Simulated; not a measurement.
# Ho2Tm2, PBE: a self-consistent calculation at fixed positions

Program: an electronic-structure code (development build), plane waves with its own PAW datasets. The cell is a known structure type with other elements put in, at an estimated volume. It was generated, and needn't be a real material.

## Input

Lengths are in Å, energies in eV and positions fractional. Keys for the starting density, mixing and convergence are left out.

```yaml
crystal:
  lattice:
    - [3.64054499, 0.0, 3.64054499]
    - [0.0, 3.64054499, 0.0]
    - [3.64054499, 0.0, -3.64054499]
  atoms:
    - { symbol: Ho, position: [0.0, 0.5, 0.5] }
    - { symbol: Ho, position: [0.5, 0.5, 0.0] }
    - { symbol: Tm, position: [0.0, 0.0, 0.0] }
    - { symbol: Tm, position: [0.5, 0.0, 0.5] }
kpoints:
  mp_grid: { grid: [4, 5, 4], shift: [0.5, 0.5, 0.5] }
magnetization:
  spin_polarized: false
scf:
  occupations: { method: fermi_dirac }
hamiltonian:
  pseudopotentials: { kind: paw }
  xc: pbe
basis:
  ecutwfc: 420
```

## Result

- Free energy: -48455.9027 eV per cell, -12113.9757 eV per atom (its zero depends on the PAW datasets)
- Energy extrapolated to zero smearing: -48455.0036 eV per cell
- Valence electrons: 88
- k-points at the start of the run: 9
- Spin: not polarised

Electrons near each atom are the smooth valence density's integral over a sphere (radii in Å: Ho 1.40, Tm 1.40). The spheres may overlap, only waves up to 11 Å⁻¹ are summed, and the values aren't ionic charges.

| Atom | Electrons |
|---|---|
| Ho 1 | 19.27 |
| Ho 2 | 19.27 |
| Tm 3 | 21.07 |
| Tm 4 | 21.07 |

Long-wave Fourier components of the smooth valence density, as its integral over the cell times exp(-iG·r), in electrons:

| h k l | d, Å | Re | Im |
|---|---|---|---|
| 0 1 0 | 3.640 | 4.30 | 0.00 |
| 1 0 1 | 3.640 | 4.31 | 0.00 |
| 1 0 -1 | 3.640 | 4.31 | 0.00 |
| 0 0 2 | 2.574 | 52.7 | 0.00 |
| 1 1 1 | 2.574 | 52.7 | 0.00 |
| 1 1 -1 | 2.574 | 52.7 | 0.00 |
| 1 -1 1 | 2.574 | 52.7 | 0.00 |
| 1 -1 -1 | 2.574 | 52.7 | 0.00 |
| 2 0 0 | 2.574 | 52.7 | 0.00 |
| 0 1 2 | 2.102 | 4.43 | 0.00 |
| 0 1 -2 | 2.102 | 4.43 | 0.00 |
| 2 1 0 | 2.102 | 4.43 | 0.00 |
| 2 -1 0 | 2.102 | 4.43 | 0.00 |
| 0 2 0 | 1.820 | 37.9 | 0.00 |

This state isn't known to be the ground state.
